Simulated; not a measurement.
# C4N8Hg4, PBE: a self-consistent calculation at fixed positions

Program: an electronic-structure code (development build), plane waves with its own PAW datasets. The cell matches entry 4344236 of the Crystallography Open Database, at 1.050 times its volume per atom.

## Input

Lengths are in Å, energies in eV and positions fractional. Keys for the starting density, mixing and convergence are left out.

```yaml
crystal:
  lattice:
    - [6.964354, 0.0, 0.0]
    - [0.0, 7.094044, 0.0]
    - [-2.223926, 0.0, 5.185796]
  atoms:
    - { symbol: C, position: [0.2313, 0.1197, 0.4342] }
    - { symbol: C, position: [0.2687, 0.6197, 0.5658] }
    - { symbol: C, position: [0.7687, 0.8803, 0.5658] }
    - { symbol: C, position: [0.7313, 0.3803, 0.4342] }
    - { symbol: "N", position: [0.218, 0.1267, 0.1846] }
    - { symbol: "N", position: [0.282, 0.6267, 0.8154] }
    - { symbol: "N", position: [0.782, 0.8733, 0.8154] }
    - { symbol: "N", position: [0.718, 0.3733, 0.1846] }
    - { symbol: "N", position: [0.2996, 0.122, 0.6536] }
    - { symbol: "N", position: [0.2004, 0.622, 0.3464] }
    - { symbol: "N", position: [0.7004, 0.878, 0.3464] }
    - { symbol: "N", position: [0.7996, 0.378, 0.6536] }
    - { symbol: Hg, position: [0.7578, 0.1338, 0.9949] }
    - { symbol: Hg, position: [0.7422, 0.6338, 0.0051] }
    - { symbol: Hg, position: [0.2422, 0.8662, 0.0051] }
    - { symbol: Hg, position: [0.2578, 0.3662, 0.9949] }
kpoints:
  mp_grid: { grid: [3, 3, 4], shift: [0.5, 0.5, 0.0] }
magnetization:
  spin_polarized: false
scf:
  occupations: { method: fermi_dirac }
  lower_state_search: "off"
hamiltonian:
  pseudopotentials: { kind: paw }
  xc: pbe
basis:
  ecutwfc: 420
```

## Result

- Free energy: -59319.4048 eV per cell, -3707.4628 eV per atom (its zero depends on the PAW datasets)
- Energy extrapolated to zero smearing: -59319.4047 eV per cell
- Valence electrons: 136
- k-points at the start of the run: 14
- Spin: not polarised

Electrons near each atom are the smooth valence density's integral over a sphere (radii in Å: C 1.06, N 1.02, Hg 1.40). The spheres may overlap, only waves up to 11 Å⁻¹ are summed, and the values aren't ionic charges.

| Atom | Electrons |
|---|---|
| C 1 | 5.14 |
| C 2 | 5.14 |
| C 3 | 5.14 |
| C 4 | 5.14 |
| N 5 | 5.11 |
| N 6 | 5.11 |
| N 7 | 5.11 |
| N 8 | 5.11 |
| N 9 | 5.39 |
| N 10 | 5.39 |
| N 11 | 5.39 |
| N 12 | 5.39 |
| Hg 13 | 18.58 |
| Hg 14 | 18.58 |
| Hg 15 | 18.58 |
| Hg 16 | 18.58 |

Long-wave Fourier components of the smooth valence density, as its integral over the cell times exp(-iG·r), in electrons:

| h k l | d, Å | Re | Im |
|---|---|---|---|
| 0 0 1 | 5.186 | 52.3 | 0.00 |
| 1 1 0 | 4.752 | 1.69 | 0.00 |
| 1 -1 0 | 4.752 | 1.69 | 0.00 |
| 0 1 1 | 4.186 | -2.92 | 0.00 |
| 0 1 -1 | 4.186 | 2.92 | 0.00 |
| 1 1 -1 | 4.162 | 9.69 | 0.00 |
| 1 -1 -1 | 4.162 | 9.69 | 0.00 |
| 0 2 0 | 3.547 | -5.23 | 0.00 |
| 2 0 -1 | 3.384 | -30.6 | 0.00 |
| 2 0 0 | 3.200 | -85.6 | 0.00 |
| 1 2 0 | 3.103 | 14.9 | 0.00 |
| 1 -2 0 | 3.103 | -14.9 | 0.00 |
| 1 1 1 | 3.083 | -0.70 | 0.00 |
| 1 -1 1 | 3.083 | -0.70 | 0.00 |

This state isn't known to be the ground state.
